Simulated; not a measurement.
# Cs2Co4Pt2, PBE: a self-consistent calculation at fixed positions

Program: an electronic-structure code (development build), plane waves with its own PAW datasets. The cell is a known structure type with other elements put in, at an estimated volume. It was generated, and needn't be a real material.

## Input

Lengths are in Å, energies in eV and positions fractional. Keys for the starting density, mixing and convergence are left out.

```yaml
crystal:
  lattice:
    - [3.86472745, 0.0, 0.0]
    - [1.93236372, -8.48258989, 0.0]
    - [0.0, 0.0, -5.02354508]
  atoms:
    - { symbol: Cs, position: [0.583, 0.834, 0.75] }
    - { symbol: Cs, position: [0.417, 0.166, 0.25] }
    - { symbol: Co, position: [0.2199, 0.5602, 0.75] }
    - { symbol: Co, position: [0.7801, 0.4398, 0.25] }
    - { symbol: Pt, position: [0.8001, 0.3998, 0.75] }
    - { symbol: Pt, position: [0.1999, 0.6002, 0.25] }
    - { symbol: Co, position: [0.9295, 0.141, 0.75] }
    - { symbol: Co, position: [0.0705, 0.859, 0.25] }
kpoints:
  mp_grid: { grid: [5, 2, 4], shift: [0.5, 0.5, 0.0] }
magnetization:
  spin_polarized: false
scf:
  occupations: { method: fermi_dirac }
  lower_state_search: "off"
hamiltonian:
  pseudopotentials: { kind: paw }
  xc: pbe
basis:
  ecutwfc: 420
```

## Result

- Free energy: -56882.2782 eV per cell, -7110.2848 eV per atom (its zero depends on the PAW datasets)
- Energy extrapolated to zero smearing: -56881.9548 eV per cell
- Valence electrons: 122
- k-points at the start of the run: 15
- Spin: not polarised

Electrons near each atom are the smooth valence density's integral over a sphere (radii in Å: Cs 1.40, Co 1.39, Pt 1.40). The spheres may overlap, only waves up to 11 Å⁻¹ are summed, and the values aren't ionic charges.

| Atom | Electrons |
|---|---|
| Cs 1 | 6.79 |
| Cs 2 | 6.79 |
| Co 3 | 16.74 |
| Co 4 | 16.74 |
| Pt 5 | 17.19 |
| Pt 6 | 17.19 |
| Co 7 | 16.52 |
| Co 8 | 16.52 |

Long-wave Fourier components of the smooth valence density, as its integral over the cell times exp(-iG·r), in electrons:

| h k l | d, Å | Re | Im |
|---|---|---|---|
| 0 1 0 | 8.483 | -29.1 | 0.00 |
| 0 1 1 | 4.322 | 19.5 | 0.00 |
| 0 1 -1 | 4.322 | -19.5 | 0.00 |
| 0 2 0 | 4.241 | 18.7 | 0.00 |
| 1 1 0 | 3.768 | 30.8 | 0.00 |
| 1 0 0 | 3.768 | 30.8 | 0.00 |
| 0 2 1 | 3.241 | 15.6 | 0.00 |
| 0 2 -1 | 3.241 | -15.6 | 0.00 |
| 1 2 0 | 3.191 | -26.2 | 0.00 |
| 1 -1 0 | 3.191 | -26.2 | 0.00 |
| 1 1 1 | 3.014 | 9.63 | 0.00 |
| 1 1 -1 | 3.014 | -9.63 | 0.00 |
| 1 0 1 | 3.014 | -9.63 | 0.00 |
| 1 0 -1 | 3.014 | 9.63 | 0.00 |

This state isn't known to be the ground state.
